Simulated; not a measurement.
# Cs2Ag6Se4, PBE: a self-consistent calculation at fixed positions

Program: an electronic-structure code (development build), plane waves with its own PAW datasets. The cell is a crystal's, with a point defect. It was generated, and needn't be a real material. It carries a charge of -1 e.

## Input

Lengths are in Å, energies in eV and positions fractional. Keys for the starting density, mixing and convergence are left out.

```yaml
crystal:
  lattice:
    - [-0.031638, 4.397475, -0.020733]
    - [8.312912, -2.258374, 0.046608]
    - [3.430164, 0.01429, -8.30443]
  atoms:
    - { symbol: Cs, position: [0.14866, 0.26342, 0.938954] }
    - { symbol: Cs, position: [0.857444, 0.717325, 0.057764] }
    - { symbol: Ag, position: [0.598338, 0.171585, 0.361878] }
    - { symbol: Ag, position: [0.395622, 0.813599, 0.64676] }
    - { symbol: Se, position: [0.516395, 0.049899, 0.767742] }
    - { symbol: Se, position: [0.491444, 0.951707, 0.214579] }
    - { symbol: Ag, position: [0.055499, 0.101106, 0.607561] }
    - { symbol: Ag, position: [0.973192, 0.897683, 0.395535] }
    - { symbol: Ag, position: [0.210173, 0.406642, 0.317218] }
    - { symbol: Se, position: [0.779432, 0.614816, 0.666272] }
    - { symbol: Se, position: [0.690618, 0.383735, 0.551891] }
    - { symbol: Ag, position: [0.319689, 0.617313, 0.442436] }
kpoints:
  mp_grid: { grid: [4, 3, 2], shift: [0.0, 0.0, 0.0] }
magnetization:
  spin_polarized: true
scf:
  occupations: { method: fermi_dirac }
hamiltonian:
  pseudopotentials: { kind: paw }
  xc: pbe
total_charge: -1
basis:
  ecutwfc: 420
```

## Result

- Free energy: -78751.6425 eV per cell, -6562.6369 eV per atom (its zero depends on the PAW datasets)
- Energy extrapolated to zero smearing: -78751.5674 eV per cell
- Valence electrons: 197
- k-points at the start of the run: 14
- Spin: collinear, with every site's spin moment under 0.01 μB

Electrons near each atom are the smooth valence density's integral over a sphere (radii in Å: Cs 1.40, Ag 1.40, Se 1.40). The spheres may overlap, only waves up to 11 Å⁻¹ are summed, and the values aren't ionic charges.

| Atom | Electrons |
|---|---|
| Cs 1 | 6.71 |
| Cs 2 | 6.72 |
| Ag 3 | 18.05 |
| Ag 4 | 18.10 |
| Se 5 | 15.15 |
| Se 6 | 15.08 |
| Ag 7 | 18.14 |
| Ag 8 | 18.10 |
| Ag 9 | 18.16 |
| Se 10 | 15.10 |
| Se 11 | 15.01 |
| Ag 12 | 18.16 |

Long-wave Fourier components of the smooth valence density, as the integral over the cell of the density times exp(-iG·r), in electrons:

| h k l | d, Å | Re | Im |
|---|---|---|---|
| 0 0 1 | 8.319 | -77.4 | -3.54 |
| 0 1 0 | 7.682 | 20.0 | 2.54 |
| 0 1 1 | 7.148 | -2.37 | 2.56 |
| 0 1 -1 | 4.810 | 13.1 | -6.14 |
| 0 1 2 | 4.424 | -3.87 | -2.27 |
| 1 -1 0 | 4.246 | -14.5 | 3.83 |
| 1 0 0 | 4.208 | -20.0 | -6.48 |
| 0 0 2 | 4.160 | -11.7 | 0.14 |
| 0 2 1 | 4.131 | 21.6 | -2.17 |
| 1 0 1 | 3.938 | -12.3 | 1.81 |
| 1 -1 -1 | 3.937 | -17.0 | -2.41 |
| 0 2 0 | 3.841 | 12.2 | -3.92 |
| 1 -1 1 | 3.644 | 15.5 | 1.32 |
| 1 0 -1 | 3.596 | 13.4 | 3.88 |

This state isn't known to be the ground state.
